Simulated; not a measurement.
# SiH4, PBE: a self-consistent calculation at fixed positions

Program: an electronic-structure code (development build), plane waves with its own PAW datasets. The system is an isolated atom, molecule or cluster in a periodic box.

## Input

Lengths are in Å, energies in eV and positions fractional. Keys for the starting density, mixing and convergence are left out.

```yaml
crystal:
  lattice:
    - [12.876077, 0.0, 0.0]
    - [0.0, 12.731559, 0.0]
    - [0.0, 0.0, 13.023139]
  atoms:
    - { symbol: Si, position: [0.483060911, 0.537202759, 0.492278426] }
    - { symbol: H, position: [0.474282898, 0.421318828, 0.490886458] }
    - { symbol: H, position: [0.449364964, 0.572572304, 0.588114235] }
    - { symbol: H, position: [0.416590045, 0.578681172, 0.411885765] }
    - { symbol: H, position: [0.583409955, 0.57021184, 0.469001113] }
kpoints:
  mp_grid: { grid: [1, 1, 1], shift: [0.0, 0.0, 0.0] }
magnetization:
  spin_polarized: false
scf:
  occupations: { method: gaussian, width: 0.0224 }
  lower_state_search: "off"
hamiltonian:
  pseudopotentials: { kind: paw }
  xc: pbe
basis:
  ecutwfc: 420
```

## Result

- Free energy: -699.0248 eV per cell, -139.8050 eV per atom (its zero depends on the PAW datasets)
- Energy extrapolated to zero smearing: -699.0248 eV per cell
- Valence electrons: 8
- k-points at the start of the run: 1
- Spin: not polarised

Electrons near each atom are the smooth valence density's integral over a sphere (radii in Å: Si 1.40, H 0.66). The spheres may overlap, only waves up to 11 Å⁻¹ are summed, and the values aren't ionic charges.

| Atom | Electrons |
|---|---|
| Si 1 | 4.26 |
| H 2 | 0.72 |
| H 3 | 0.78 |
| H 4 | 0.74 |
| H 5 | 0.78 |

Long-wave Fourier components of the smooth valence density, as its integral over the cell times exp(-iG·r), in electrons:

| h k l | d, Å | Re | Im |
|---|---|---|---|
| 0 0 1 | 13.023 | -7.33 | -0.44 |
| 1 0 0 | 12.876 | -7.29 | -0.87 |
| 0 1 0 | 12.732 | -7.10 | 1.71 |
| 1 0 1 | 9.156 | 6.66 | 1.07 |
| 1 0 -1 | 9.156 | 6.72 | 0.37 |
| 0 1 1 | 9.104 | 6.62 | -1.11 |
| 0 1 -1 | 9.104 | 6.40 | -1.87 |
| 1 1 0 | 9.053 | 6.65 | -0.73 |
| 1 -1 0 | 9.053 | 6.31 | 2.25 |
| 1 1 1 | 7.434 | -6.12 | 0.35 |
| 1 1 -1 | 7.434 | -6.01 | 0.98 |
| 1 -1 1 | 7.434 | -5.74 | -2.21 |
| 1 -1 -1 | 7.434 | -5.94 | -1.64 |
| 0 0 2 | 6.512 | 5.61 | 0.77 |

This state isn't known to be the ground state.
